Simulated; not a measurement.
# HoSi2Mn2, PBE: a self-consistent calculation at fixed positions

Program: an electronic-structure code (development build), plane waves with its own PAW datasets. The cell matches entry 1538701 of the Crystallography Open Database, at 0.971 times its volume per atom.

## Input

Lengths are in Å, energies in eV and positions fractional. Keys for the starting density, mixing and convergence are left out.

```yaml
crystal:
  lattice:
    - [-1.93561824, 1.93561824, 5.16164863]
    - [1.93561824, -1.93561824, 5.16164863]
    - [1.93561824, 1.93561824, -5.16164863]
  atoms:
    - { symbol: Ho, position: [0.0, 0.0, 0.0] }
    - { symbol: Si, position: [0.372, 0.372, 0.0] }
    - { symbol: Si, position: [0.628, 0.628, 0.0] }
    - { symbol: Mn, position: [0.75, 0.25, 0.5] }
    - { symbol: Mn, position: [0.25, 0.75, 0.5] }
kpoints:
  mp_grid: { grid: [5, 5, 7], shift: [0.0, 0.0, 0.5] }
magnetization:
  spin_polarized: true
scf:
  occupations: { method: fermi_dirac, width: 0.0283 }
hamiltonian:
  pseudopotentials: { kind: paw }
  xc: pbe
basis:
  ecutwfc: 420
```

## Result

- Free energy: -20391.3410 eV per cell, -4078.2682 eV per atom (its zero depends on the PAW datasets)
- Energy extrapolated to zero smearing: -20391.3323 eV per cell
- Valence electrons: 59
- k-points at the start of the run: 88 (the crystal's symmetry wasn't imposed)
- Spin: collinear
- Total spin moment of the cell: about 7.3 μB

Electrons near each atom are the smooth valence density's integral over a sphere (radii in Å: Ho 1.40, Si 1.40, Mn 1.40). The spheres may overlap, only waves up to 11 Å⁻¹ are summed, and the values aren't ionic charges. The spin moments are the program's own, from other spheres that don't overlap.

| Atom | Electrons | Spin moment, μB |
|---|---|---|
| Ho 1 | 18.89 | 3.69 |
| Si 2 | 3.89 | -0.06 |
| Si 3 | 3.89 | -0.06 |
| Mn 4 | 14.99 | 1.75 |
| Mn 5 | 14.99 | 1.75 |

Long-wave Fourier components of the smooth valence density, as its integral over the cell times exp(-iG·r), in electrons:

| h k l | d, Å | Re | Im |
|---|---|---|---|
| 1 1 -1 | 5.162 | -8.88 | 0.00 |
| 1 0 -1 | 3.625 | 12.8 | 0.00 |
| 0 1 0 | 3.625 | 12.8 | 0.00 |
| 0 1 -1 | 3.625 | 12.8 | 0.00 |
| 1 0 0 | 3.625 | 12.8 | 0.00 |
| 0 0 1 | 2.737 | -5.40 | 0.00 |
| 1 -1 0 | 2.737 | -5.40 | 0.00 |
| 2 2 -2 | 2.581 | 29.3 | 0.00 |
| 1 2 -2 | 2.572 | 13.0 | 0.00 |
| 1 2 -1 | 2.572 | 13.0 | 0.00 |
| 2 1 -2 | 2.572 | 13.0 | 0.00 |
| 2 1 -1 | 2.572 | 13.0 | 0.00 |
| 0 2 -1 | 2.418 | 29.1 | 0.00 |
| 1 1 0 | 2.418 | 29.1 | 0.00 |

This state isn't known to be the ground state. An open f shell has many self-consistent states, and a run often ends in a higher one.
